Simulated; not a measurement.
# CH4, PBE: a self-consistent calculation at fixed positions

Program: an electronic-structure code (development build), plane waves with its own PAW datasets. The system is an isolated atom, molecule or cluster in a periodic box.

## Input

Lengths are in Å, energies in eV and positions fractional. Keys for the starting density, mixing and convergence are left out.

```yaml
crystal:
  lattice:
    - [11.059794, 0.0, 0.0]
    - [0.0, 11.112741, 0.0]
    - [0.0, 0.0, 11.181975]
  atoms:
    - { symbol: C, position: [0.492846011, 0.502913114, 0.483858009] }
    - { symbol: H, position: [0.562964752, 0.555789037, 0.524943937] }
    - { symbol: H, position: [0.437035248, 0.565047024, 0.435549389] }
    - { symbol: H, position: [0.515733471, 0.434952976, 0.432259927] }
    - { symbol: H, position: [0.44033992, 0.471635879, 0.567740073] }
kpoints:
  mp_grid: { grid: [1, 1, 1], shift: [0.0, 0.0, 0.0] }
magnetization:
  spin_polarized: false
scf:
  occupations: { method: cold, width: 0.0248 }
  lower_state_search: "off"
hamiltonian:
  pseudopotentials: { kind: paw }
  xc: pbe
basis:
  ecutwfc: 420
```

## Result

- Free energy: -315.3224 eV per cell, -63.0645 eV per atom (its zero depends on the PAW datasets)
- Energy extrapolated to zero smearing: -315.3224 eV per cell
- Valence electrons: 8
- k-points at the start of the run: 1
- Spin: not polarised

Electrons near each atom are the smooth valence density's integral over a sphere (radii in Å: C 1.06, H 0.66). The spheres may overlap, only waves up to 11 Å⁻¹ are summed, and the values aren't ionic charges.

| Atom | Electrons |
|---|---|
| C 1 | 4.69 |
| H 2 | 0.89 |
| H 3 | 0.89 |
| H 4 | 1.01 |
| H 5 | 0.80 |

Long-wave Fourier components of the smooth valence density, as its integral over the cell times exp(-iG·r), in electrons:

| h k l | d, Å | Re | Im |
|---|---|---|---|
| 0 0 1 | 11.182 | -7.46 | -0.62 |
| 0 1 0 | 11.113 | -7.50 | 0.23 |
| 1 0 0 | 11.060 | -7.49 | -0.43 |
| 0 1 1 | 7.882 | 7.02 | 0.33 |
| 0 1 -1 | 7.882 | 6.97 | -0.79 |
| 1 0 1 | 7.863 | 6.96 | 0.98 |
| 1 0 -1 | 7.863 | 7.02 | -0.23 |
| 1 1 0 | 7.839 | 7.03 | 0.23 |
| 1 -1 0 | 7.839 | 7.03 | 0.59 |
| 1 1 1 | 6.419 | -6.54 | -0.81 |
| 1 1 -1 | 6.419 | -6.56 | 0.47 |
| 1 -1 1 | 6.419 | -6.53 | -0.99 |
| 1 -1 -1 | 6.419 | -6.61 | -0.10 |
| 0 0 2 | 5.591 | 6.03 | 1.06 |

This state isn't known to be the ground state.
